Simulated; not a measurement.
# Cu2Al2O4, r2SCAN +U: a self-consistent calculation at fixed positions

Program: an electronic-structure code (development build), plane waves with its own PAW datasets. The cell is strained, with displaced atoms. It was generated, and needn't be a real material. It carries a charge of -1 e.

## Input

Lengths are in Å, energies in eV and positions fractional. Keys for the starting density, mixing and convergence are left out.

```yaml
crystal:
  lattice:
    - [2.877613, -0.006978, 0.020657]
    - [-1.44485, 2.507078, 0.024789]
    - [0.082603, 0.162153, 11.441828]
  atoms:
    - { symbol: Cu, position: [0.324673, 0.667925, 0.255236], spin: 1.0 }
    - { symbol: Cu, position: [0.672015, 0.340027, 0.755228], spin: 1.0 }
    - { symbol: Al, position: [0.002248, 0.987334, 0.996914], spin: 0.0 }
    - { symbol: Al, position: [0.010379, 0.012946, 0.487304], spin: 0.0 }
    - { symbol: O, position: [0.334636, 0.707342, 0.075204], spin: 0.0 }
    - { symbol: O, position: [0.696867, 0.369469, 0.586217], spin: 0.0 }
    - { symbol: O, position: [0.312001, 0.669622, 0.402882], spin: 0.0 }
    - { symbol: O, position: [0.689664, 0.29976, 0.918964], spin: 0.0 }
kpoints:
  mp_grid: { grid: [7, 7, 2], shift: [0.5, 0.0, 0.5] }
magnetization:
  spin_polarized: true
scf:
  occupations: { method: cold, width: 0.2092 }
hamiltonian:
  pseudopotentials: { kind: paw }
  xc: r2scan
  hubbard:
    projectors: all-electron-ortho-atomic
    sites: [{ species: Cu, l: d, u_eff: 4.41 }]
total_charge: -1
basis:
  ecutwfc: 500
```

## Result

- Free energy: -16610.7646 eV per cell, -2076.3456 eV per atom (its zero depends on the PAW datasets)
- Energy extrapolated to zero smearing: -16610.7620 eV per cell
- Valence electrons: 69
- k-points at the start of the run: 49
- Spin: collinear
- Total spin moment of the cell: about 0.1 μB

Electrons near each atom are the smooth valence density's integral over a sphere (radii in Å: Cu 1.40, Al 1.40, O 0.95). The spheres may overlap, only waves up to 11 Å⁻¹ are summed, and the values aren't ionic charges. The spin moments are the program's own, from other spheres that don't overlap.

| Atom | Electrons | Spin moment, μB |
|---|---|---|
| Cu 1 | 19.35 | 0.09 |
| Cu 2 | 18.94 | -0.08 |
| Al 3 | 4.31 | 0.00 |
| Al 4 | 3.49 | 0.00 |
| O 5 | 5.95 | 0.04 |
| O 6 | 5.84 | -0.02 |
| O 7 | 6.03 | 0.03 |
| O 8 | 5.98 | -0.03 |

Long-wave Fourier components of the smooth valence density, as the integral over the cell of the density times exp(-iG·r), in electrons:

| h k l | d, Å | Re | Im |
|---|---|---|---|
| 0 0 1 | 11.438 | 0.55 | -0.30 |
| 0 0 2 | 5.719 | -20.6 | 3.10 |
| 0 0 3 | 3.812 | 2.61 | 0.11 |
| 0 0 4 | 2.859 | 20.2 | -4.72 |
| 0 1 0 | 2.503 | -20.3 | 0.97 |
| 1 -1 0 | 2.500 | -23.8 | -0.61 |
| 1 0 0 | 2.489 | -18.3 | 0.20 |
| 0 1 1 | 2.459 | 31.4 | -1.96 |
| 1 0 1 | 2.446 | -31.2 | 0.90 |
| 1 -1 -1 | 2.443 | -29.8 | -0.99 |
| 1 -1 1 | 2.442 | 26.8 | 1.03 |
| 0 1 -1 | 2.431 | -27.4 | -0.01 |
| 1 0 -1 | 2.419 | 29.5 | 0.63 |
| 0 1 2 | 2.317 | 10.6 | -0.70 |

This state isn't known to be the ground state.
